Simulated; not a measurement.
# Ru2GaO3, r2SCAN +U with spin-orbit coupling: a self-consistent calculation at fixed positions

Program: an electronic-structure code (development build), plane waves with its own PAW datasets. The cell is a known structure type with other elements put in, at an estimated volume. It was generated, and needn't be a real material.

## Input

Lengths are in Å, energies in eV and positions fractional. Keys for the starting density, mixing and convergence are left out.

```yaml
crystal:
  lattice:
    - [2.647252, 4.585173, 0.0]
    - [-2.647252, 4.585173, 0.0]
    - [0.0, 0.0, 3.560183]
  atoms:
    - { symbol: Ru, position: [0.3333, 0.3334, 0.5], spin: 2, spin_axis: [0.0, 0.0, 1.0] }
    - { symbol: Ru, position: [0.6666, 0.6667, 0.5], spin: 2, spin_axis: [0.0, 0.0, 1.0] }
    - { symbol: Ga, position: [0.0, 0.0, 0.0] }
    - { symbol: O, position: [0.5, 0.5, 0.0] }
    - { symbol: O, position: [0.5, 0.0, 0.0] }
    - { symbol: O, position: [0.0, 0.5, 0.0] }
kpoints:
  mp_grid: { grid: [4, 4, 5], shift: [0.0, 0.0, 0.5] }
magnetization:
  noncollinear: true
  spin_orbit: true
scf:
  occupations: { method: fermi_dirac }
hamiltonian:
  pseudopotentials: { kind: paw_fr }
  xc: r2scan
  hubbard:
    projectors: all-electron-ortho-atomic
    sites: [{ species: Ru, l: d, u_eff: 1.12 }]
basis:
  ecutwfc: 500
```

## Result

- Free energy: -17251.4958 eV per cell, -2875.2493 eV per atom (its zero depends on the PAW datasets)
- Energy extrapolated to zero smearing: -17251.4407 eV per cell
- Valence electrons: 63
- k-points at the start of the run: 30
- Spin: spinor wavefunctions
- Total spin moment of the cell: about (0.0, 0.0, 6.2) μB

Electrons near each atom are the smooth valence density's integral over a sphere (radii in Å: Ru 1.40, Ga 1.40, O 0.95). The spheres may overlap, only waves up to 11 Å⁻¹ are summed, and the values aren't ionic charges. The spin moments are the program's own, under a smooth weight round each atom that overlaps its neighbours', so an atom can show some of a neighbour's spin and they needn't add up to the total.

| Atom | Electrons | Spin moment (x, y, z), μB |
|---|---|---|
| Ru 1 | 14.48 | 0.00, 0.00, 2.44 |
| Ru 2 | 14.48 | 0.00, 0.00, 2.44 |
| Ga 3 | 11.50 | 0.00, 0.00, 0.03 |
| O 4 | 5.53 | 0.00, 0.00, 0.26 |
| O 5 | 5.53 | 0.00, 0.00, 0.23 |
| O 6 | 5.53 | 0.00, 0.00, 0.23 |

Eigenvalues of the Hubbard occupation matrices (spin and orbital together):

- Ru 1 4d: 0.16 0.20 0.22 0.39 0.81 0.87 0.88 0.97 0.98 0.99
- Ru 2 4d: 0.16 0.20 0.22 0.39 0.81 0.87 0.88 0.97 0.98 0.99

Long-wave Fourier components of the smooth valence density, as its integral over the cell times exp(-iG·r), in electrons:

| h k l | d, Å | Re | Im |
|---|---|---|---|
| 1 0 0 | 4.585 | -7.04 | 0.02 |
| 0 1 0 | 4.585 | -7.04 | -0.02 |
| 1 1 0 | 4.585 | -7.06 | 0.00 |
| 0 0 1 | 3.560 | 2.74 | 0.00 |
| 1 0 1 | 2.812 | 13.5 | -0.02 |
| 1 0 -1 | 2.812 | 13.5 | -0.02 |
| 0 1 1 | 2.812 | 13.5 | 0.02 |
| 0 1 -1 | 2.812 | 13.5 | 0.02 |
| 1 1 1 | 2.812 | 13.5 | 0.00 |
| 1 1 -1 | 2.812 | 13.5 | 0.00 |
| 1 -1 0 | 2.647 | 21.1 | 0.01 |
| 2 1 0 | 2.647 | 21.1 | 0.00 |
| 1 2 0 | 2.647 | 21.1 | 0.00 |
| 2 0 0 | 2.293 | 11.2 | 0.02 |

This state isn't known to be the ground state.
